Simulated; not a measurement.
# Sr4Co2Ag2O6, PBE: a self-consistent calculation at fixed positions

Program: an electronic-structure code (development build), plane waves with its own PAW datasets. The cell is a known structure type with other elements put in, then strained and with its atoms displaced. It was generated, and needn't be a real material.

## Input

Lengths are in Å, energies in eV and positions fractional. Keys for the starting density, mixing and convergence are left out.

```yaml
crystal:
  lattice:
    - [4.036053, 0.060448, -0.007432]
    - [0.060448, 4.078819, -0.014855]
    - [-0.025324, -0.050618, 13.615336]
  atoms:
    - { symbol: Sr, position: [0.265246, 0.239942, 0.13154] }
    - { symbol: Sr, position: [0.717899, 0.747715, 0.868571] }
    - { symbol: Sr, position: [0.314589, 0.263334, 0.39171] }
    - { symbol: Sr, position: [0.765995, 0.760459, 0.614032] }
    - { symbol: Co, position: [0.770839, 0.784772, 0.270925] }
    - { symbol: Co, position: [0.229609, 0.232113, 0.73258] }
    - { symbol: Ag, position: [0.745115, 0.717199, 0.070804] }
    - { symbol: Ag, position: [0.269401, 0.268232, 0.930227] }
    - { symbol: O, position: [0.276387, 0.755032, 0.233654] }
    - { symbol: O, position: [0.70923, 0.280669, 0.237536] }
    - { symbol: O, position: [0.767314, 0.221571, 0.7549] }
    - { symbol: O, position: [0.271934, 0.74388, 0.746657] }
    - { symbol: O, position: [0.831829, 0.750098, 0.417715] }
    - { symbol: O, position: [0.273837, 0.263012, 0.585928] }
kpoints:
  mp_grid: { grid: [5, 5, 2], shift: [0.0, 0.0, 0.5] }
magnetization:
  spin_polarized: false
scf:
  occupations: { method: fermi_dirac }
  lower_state_search: "off"
hamiltonian:
  pseudopotentials: { kind: paw }
  xc: pbe
basis:
  ecutwfc: 420
```

## Result

- Free energy: -43018.1929 eV per cell, -3072.7281 eV per atom (its zero depends on the PAW datasets)
- Energy extrapolated to zero smearing: -43018.0235 eV per cell
- Valence electrons: 148
- k-points at the start of the run: 25
- Spin: not polarised

Electrons near each atom are the smooth valence density's integral over a sphere (radii in Å: Sr 1.40, Co 1.39, Ag 1.40, O 0.95). The spheres may overlap, only waves up to 11 Å⁻¹ are summed, and the values aren't ionic charges.

| Atom | Electrons |
|---|---|
| Sr 1 | 8.30 |
| Sr 2 | 8.23 |
| Sr 3 | 7.98 |
| Sr 4 | 8.01 |
| Co 5 | 16.64 |
| Co 6 | 16.88 |
| Ag 7 | 18.14 |
| Ag 8 | 18.16 |
| O 9 | 5.58 |
| O 10 | 5.59 |
| O 11 | 5.61 |
| O 12 | 5.60 |
| O 13 | 5.53 |
| O 14 | 5.53 |

Long-wave Fourier components of the smooth valence density, as its integral over the cell times exp(-iG·r), in electrons:

| h k l | d, Å | Re | Im |
|---|---|---|---|
| 0 0 1 | 13.615 | 18.7 | 0.36 |
| 0 0 2 | 6.808 | -24.2 | -1.70 |
| 0 0 3 | 4.538 | 11.1 | -1.11 |
| 0 1 0 | 4.077 | -0.48 | -0.23 |
| 1 0 0 | 4.035 | -2.84 | -0.24 |
| 0 1 -1 | 3.914 | -32.4 | -1.29 |
| 0 1 1 | 3.898 | 23.9 | 0.07 |
| 1 0 -1 | 3.872 | -32.4 | -1.09 |
| 1 0 1 | 3.865 | 24.4 | 1.20 |
| 0 1 -2 | 3.509 | -14.2 | -0.92 |
| 0 1 2 | 3.487 | -0.37 | 0.51 |
| 1 0 -2 | 3.476 | -7.63 | 0.68 |
| 1 0 2 | 3.466 | 3.91 | -1.25 |
| 0 0 4 | 3.404 | 11.2 | 3.19 |

This state isn't known to be the ground state.
